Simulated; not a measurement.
# PbVF3, a composed functional: a self-consistent calculation at fixed positions

Program: an electronic-structure code (development build), plane waves with its own PAW datasets. The cell is a known structure type with other elements put in, at an estimated volume. It was generated, and needn't be a real material.

## Input

Lengths are in Å, energies in eV and positions fractional. Keys for the starting density, mixing and convergence are left out.

```yaml
crystal:
  lattice:
    - [3.92545543, 0.0, 0.0]
    - [0.0, 3.92545543, 0.0]
    - [0.0, 0.0, 4.82623611]
  atoms:
    - { symbol: Pb, position: [0.0, 0.0, 0.0] }
    - { symbol: V, position: [0.5, 0.5, 0.5668], spin: 2.0 }
    - { symbol: F, position: [0.5, 0.5, 0.2102] }
    - { symbol: F, position: [0.5, 0.0, 0.6889] }
    - { symbol: F, position: [0.0, 0.5, 0.6889] }
kpoints:
  mp_grid: { grid: [5, 5, 4], shift: [0, 0, 0] }
magnetization:
  spin_polarized: true
scf:
  occupations: { method: methfessel_paxton, width: 0.2379 }
hamiltonian:
  pseudopotentials: { kind: paw }
  xc:
    exchange: pbe
    correlation: pbe
    exx: [{ coeff: 0.302, omega: 0.497 }, { coeff: 0.132 }]
basis:
  ecutwfc: 420
```

## Result

- Free energy: -17245.5310 eV per cell, -3449.1062 eV per atom (its zero depends on the PAW datasets)
- Energy extrapolated to zero smearing: -17245.5330 eV per cell
- Valence electrons: 48
- k-points at the start of the run: 18
- Spin: collinear
- Total spin moment of the cell: about 3.2 μB

Electrons near each atom are the smooth valence density's integral over a sphere (radii in Å: Pb 1.40, V 1.40, F 0.96). The spheres may overlap, only waves up to 11 Å⁻¹ are summed, and the values aren't ionic charges. The spin moments are the program's own, from other spheres that don't overlap.

| Atom | Electrons | Spin moment, μB |
|---|---|---|
| Pb 1 | 11.84 | 0.03 |
| V 2 | 12.98 | 1.90 |
| F 3 | 6.84 | 0.07 |
| F 4 | 6.80 | 0.04 |
| F 5 | 6.80 | 0.04 |

Long-wave Fourier components of the smooth valence density, as its integral over the cell times exp(-iG·r), in electrons:

| h k l | d, Å | Re | Im |
|---|---|---|---|
| 0 0 1 | 4.826 | -2.38 | 9.85 |
| 0 1 0 | 3.925 | -6.54 | 0.00 |
| 1 0 0 | 3.925 | -6.54 | 0.00 |
| 0 1 1 | 3.045 | 14.0 | 1.93 |
| 0 1 -1 | 3.045 | 14.0 | -1.93 |
| 1 0 1 | 3.045 | 14.0 | 1.93 |
| 1 0 -1 | 3.045 | 14.0 | -1.93 |
| 1 1 0 | 2.776 | 9.60 | 0.00 |
| 1 -1 0 | 2.776 | 9.60 | 0.00 |
| 0 0 2 | 2.413 | -0.60 | -14.3 |
| 1 1 1 | 2.406 | 3.99 | -10.6 |
| 1 1 -1 | 2.406 | 3.99 | 10.6 |
| 1 -1 1 | 2.406 | 3.99 | -10.6 |
| 1 -1 -1 | 2.406 | 3.99 | 10.6 |

This state isn't known to be the ground state.
